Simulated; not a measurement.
# HBr, a composed functional: a self-consistent calculation at fixed positions

Program: an electronic-structure code (development build), plane waves with its own PAW datasets. The cell matches entry 1010385 of the Crystallography Open Database, at 0.992 times its volume per atom.

## Input

Lengths are in Å, energies in eV and positions fractional. Keys for the starting density, mixing and convergence are left out.

```yaml
crystal:
  lattice:
    - [0.0, 2.871836, 2.871836]
    - [2.871836, 0.0, 2.871836]
    - [2.871836, 2.871836, 0.0]
  atoms:
    - { symbol: H, position: [0.0, 0.0, 0.0] }
    - { symbol: Br, position: [0.5, 0.5, 0.5] }
kpoints:
  mp_grid: { grid: [5, 5, 5], shift: [0.0, 0.0, 0.0] }
magnetization:
  spin_polarized: false
scf:
  occupations: { method: fermi_dirac, width: 0.0598 }
  lower_state_search: "off"
hamiltonian:
  pseudopotentials: { kind: paw }
  xc: { exchange: r2scan, correlation: pbe }
basis:
  ecutwfc: 500
```

## Result

- Free energy: -2805.6324 eV per cell, -1402.8162 eV per atom (its zero depends on the PAW datasets)
- Energy extrapolated to zero smearing: -2805.6248 eV per cell
- Valence electrons: 8
- k-points at the start of the run: 10
- Spin: not polarised

Electrons near each atom are the smooth valence density's integral over a sphere (radii in Å: H 0.66, Br 1.40). The spheres may overlap, only waves up to 11 Å⁻¹ are summed, and the values aren't ionic charges.

| Atom | Electrons |
|---|---|
| H 1 | 0.30 |
| Br 2 | 5.82 |

Long-wave Fourier components of the smooth valence density, as its integral over the cell times exp(-iG·r), in electrons:

| h k l | d, Å | Re | Im |
|---|---|---|---|
| 0 1 0 | 3.316 | -2.83 | 0.00 |
| 1 0 0 | 3.316 | -2.83 | 0.00 |
| 0 0 1 | 3.316 | -2.83 | 0.00 |
| 1 1 1 | 3.316 | -2.83 | 0.00 |
| 0 1 1 | 2.872 | 2.95 | 0.00 |
| 1 0 1 | 2.872 | 2.95 | 0.00 |
| 1 1 0 | 2.872 | 2.95 | 0.00 |
| 1 -1 0 | 2.031 | 1.02 | 0.00 |
| 0 1 -1 | 2.031 | 1.02 | 0.00 |
| 1 0 -1 | 2.031 | 1.02 | 0.00 |
| 1 2 1 | 2.031 | 1.02 | 0.00 |
| 2 1 1 | 2.031 | 1.02 | 0.00 |
| 1 1 2 | 2.031 | 1.02 | 0.00 |
| 0 1 2 | 1.732 | -0.07 | 0.00 |

This state isn't known to be the ground state.
